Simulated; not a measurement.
# HfLi2F6, LDA: a self-consistent calculation at fixed positions

Program: an electronic-structure code (development build), plane waves with its own PAW datasets. The cell is a known structure type with other elements put in, at an estimated volume, with no exact symmetry. It was generated, and needn't be a real material.

## Input

Lengths are in Å, energies in eV and positions fractional. Keys for the starting density, mixing and convergence are left out.

```yaml
crystal:
  lattice:
    - [2.52123392, 4.24184603, 0.01967013]
    - [-2.47595325, 4.21570272, 0.05996445]
    - [-0.03762158, 0.04292858, 4.42983061]
  atoms:
    - { symbol: Hf, position: [0.986927, 0.01417, 0.014461] }
    - { symbol: Li, position: [0.340252, 0.328028, 0.507376] }
    - { symbol: Li, position: [0.670142, 0.668184, 0.497841] }
    - { symbol: F, position: [0.022471, 0.314344, 0.240384] }
    - { symbol: F, position: [0.667302, 0.001441, 0.238969] }
    - { symbol: F, position: [0.343916, 0.667517, 0.253011] }
    - { symbol: F, position: [0.681192, 0.332868, 0.719002] }
    - { symbol: F, position: [0.304728, 0.99447, 0.734108] }
    - { symbol: F, position: [0.013688, 0.684524, 0.736049] }
kpoints:
  mp_grid: { grid: [4, 4, 4], shift: [0.0, 0.5, 0.5] }
magnetization:
  spin_polarized: false
scf:
  occupations: { method: cold, width: 0.0152 }
  lower_state_search: "off"
hamiltonian:
  pseudopotentials: { kind: paw }
  xc: lda
total_charge: 2
basis:
  ecutwfc: 420
```

## Result

- Free energy: -20662.5146 eV per cell, -2295.8350 eV per atom (its zero depends on the PAW datasets)
- Energy extrapolated to zero smearing: -20662.5143 eV per cell
- Valence electrons: 72
- k-points at the start of the run: 32
- Spin: not polarised

Electrons near each atom are the smooth valence density's integral over a sphere (radii in Å: Hf 1.40, Li 1.40, F 0.96). The spheres may overlap, only waves up to 11 Å⁻¹ are summed, and the values aren't ionic charges.

| Atom | Electrons |
|---|---|
| Hf 1 | 24.74 |
| Li 2 | 3.54 |
| Li 3 | 3.61 |
| F 4 | 6.64 |
| F 5 | 6.65 |
| F 6 | 6.53 |
| F 7 | 6.56 |
| F 8 | 6.56 |
| F 9 | 6.53 |

Long-wave Fourier components of the smooth valence density, as its integral over the cell times exp(-iG·r), in electrons:

| h k l | d, Å | Re | Im |
|---|---|---|---|
| 0 0 1 | 4.429 | 14.6 | -1.98 |
| 1 0 0 | 4.322 | 19.4 | 0.41 |
| 0 1 0 | 4.281 | 19.7 | -1.73 |
| 1 1 0 | 4.228 | 20.4 | -1.00 |
| 0 1 1 | 3.116 | 19.0 | -3.15 |
| 1 0 -1 | 3.100 | 19.4 | 1.28 |
| 1 1 1 | 3.088 | 18.4 | 0.47 |
| 1 0 1 | 3.086 | 20.1 | 1.38 |
| 0 1 -1 | 3.042 | 20.5 | 0.19 |
| 1 1 -1 | 3.029 | 17.9 | -0.36 |
| 1 -1 0 | 2.498 | 5.79 | 2.98 |
| 2 1 0 | 2.466 | 3.51 | 1.38 |
| 1 2 0 | 2.444 | 3.73 | -0.77 |
| 0 0 2 | 2.214 | -8.92 | -6.80 |

This state isn't known to be the ground state.
